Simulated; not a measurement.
# Er2, r2SCAN: a self-consistent calculation at fixed positions

Program: an electronic-structure code (development build), plane waves with its own PAW datasets. The system is an isolated atom, molecule or cluster in a periodic box.

## Input

Lengths are in Å, energies in eV and positions fractional. Keys for the starting density, mixing and convergence are left out.

```yaml
crystal:
  lattice:
    - [14.713511, 0.0, 0.0]
    - [0.0, 11.478096, 0.0]
    - [0.0, 0.0, 15.249878]
  atoms:
    - { symbol: Er, position: [0.075735, 0.6551, 0.770419] }
    - { symbol: Er, position: [0.323424, 0.640745, 0.012966] }
kpoints:
  mp_grid: { grid: [1, 1, 1], shift: [0.0, 0.0, 0.0] }
magnetization:
  spin_polarized: false
scf:
  occupations: { method: fermi_dirac }
  lower_state_search: standard
hamiltonian:
  pseudopotentials: { kind: paw }
  xc: r2scan
basis:
  ecutwfc: 500
```

## Result

- Free energy: -24188.9904 eV per cell, -12094.4952 eV per atom (its zero depends on the PAW datasets)
- Energy extrapolated to zero smearing: -24188.6053 eV per cell
- Valence electrons: 44
- k-points at the start of the run: 1
- Spin: not polarised

Electrons near each atom are the smooth valence density's integral over a sphere (radii in Å: Er 1.40). The spheres may overlap, only waves up to 11 Å⁻¹ are summed, and the values aren't ionic charges.

| Atom | Electrons |
|---|---|
| Er 1 | 19.88 |
| Er 2 | 19.88 |

Long-wave Fourier components of the smooth valence density, as its integral over the cell times exp(-iG·r), in electrons:

| h k l | d, Å | Re | Im |
|---|---|---|---|
| 0 0 1 | 15.250 | 24.2 | 19.6 |
| 1 0 0 | 14.713 | 9.51 | -29.0 |
| 0 1 0 | 11.478 | -25.2 | 33.8 |
| 1 0 1 | 10.589 | 1.10 | -0.71 |
| 1 0 -1 | 10.589 | -14.9 | -39.2 |
| 0 1 1 | 9.171 | -30.2 | 7.67 |
| 0 1 -1 | 9.171 | 1.12 | 28.5 |
| 1 1 0 | 9.050 | 17.6 | 25.1 |
| 1 -1 0 | 9.050 | -26.6 | 8.94 |
| 1 1 1 | 7.783 | -0.21 | 3.08 |
| 1 1 -1 | 7.783 | 38.8 | 11.1 |
| 1 -1 1 | 7.783 | 0.52 | 0.19 |
| 1 -1 -1 | 7.783 | -21.6 | 34.0 |
| 0 0 2 | 7.625 | 0.40 | 1.87 |

This state isn't known to be the ground state.
